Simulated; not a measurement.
# La2Fe2As2O2, a composed functional: a self-consistent calculation at fixed positions

Program: an electronic-structure code (development build), plane waves with its own PAW datasets. The cell is a slab in vacuum. It was generated, and needn't be a real material.

## Input

Lengths are in Å, energies in eV and positions fractional. Keys for the starting density, mixing and convergence are left out.

```yaml
crystal:
  lattice:
    - [3.987265, 0.0, 0.0]
    - [-0.059746, -4.026, 0.0]
    - [0.0, 0.0, 18.95592]
  atoms:
    - { symbol: La, position: [0.24617, 0.749884, 0.091537] }
    - { symbol: La, position: [0.784357, 0.239807, 0.415637] }
    - { symbol: Fe, position: [0.765839, 0.732309, 0.258962] }
    - { symbol: Fe, position: [0.275416, 0.236855, 0.252145] }
    - { symbol: As, position: [0.269222, 0.725097, 0.322305] }
    - { symbol: As, position: [0.775735, 0.23933, 0.189525] }
    - { symbol: O, position: [0.738653, 0.748087, 0.028974] }
    - { symbol: O, position: [0.240391, 0.244608, 0.03069] }
kpoints:
  mp_grid: { grid: [5, 5, 1], shift: [0.5, 0.5, 0.0] }
magnetization:
  spin_polarized: false
scf:
  occupations: { method: fermi_dirac }
  lower_state_search: "off"
hamiltonian:
  pseudopotentials: { kind: paw }
  xc: { exchange: r2scan, correlation: pbe }
basis:
  ecutwfc: 500
```

## Result

- Free energy: -32362.8792 eV per cell, -4045.3599 eV per atom (its zero depends on the PAW datasets)
- Energy extrapolated to zero smearing: -32362.7120 eV per cell
- Valence electrons: 96
- k-points at the start of the run: 13
- Spin: not polarised

Electrons near each atom are the smooth valence density's integral over a sphere (radii in Å: La 1.40, Fe 1.40, As 1.40, O 0.95). The spheres may overlap, only waves up to 11 Å⁻¹ are summed, and the values aren't ionic charges.

| Atom | Electrons |
|---|---|
| La 1 | 8.35 |
| La 2 | 8.11 |
| Fe 3 | 15.91 |
| Fe 4 | 15.90 |
| As 5 | 14.41 |
| As 6 | 14.38 |
| O 7 | 5.47 |
| O 8 | 5.46 |

Long-wave Fourier components of the smooth valence density, as the integral over the cell of the density times exp(-iG·r), in electrons:

| h k l | d, Å | Re | Im |
|---|---|---|---|
| 0 0 1 | 18.956 | 9.57 | -72.1 |
| 0 0 2 | 9.478 | -30.2 | -0.91 |
| 0 0 3 | 6.319 | 12.8 | 15.0 |
| 0 0 4 | 4.739 | 24.4 | -10.1 |
| 0 1 0 | 4.026 | -0.96 | 0.13 |
| 1 0 0 | 3.987 | 1.00 | -0.39 |
| 0 1 1 | 3.938 | 0.72 | 0.80 |
| 0 1 -1 | 3.938 | 1.21 | -1.37 |
| 1 0 1 | 3.901 | 0.23 | -1.06 |
| 1 0 -1 | 3.901 | 0.39 | -0.28 |
| 0 0 5 | 3.791 | 3.15 | -26.2 |
| 0 1 2 | 3.706 | -7.04 | -0.60 |
| 0 1 -2 | 3.706 | 9.34 | 3.01 |
| 1 0 2 | 3.675 | 6.71 | -2.34 |

This state isn't known to be the ground state. Spin polarisation was switched off, and a magnetic state may lie much lower.
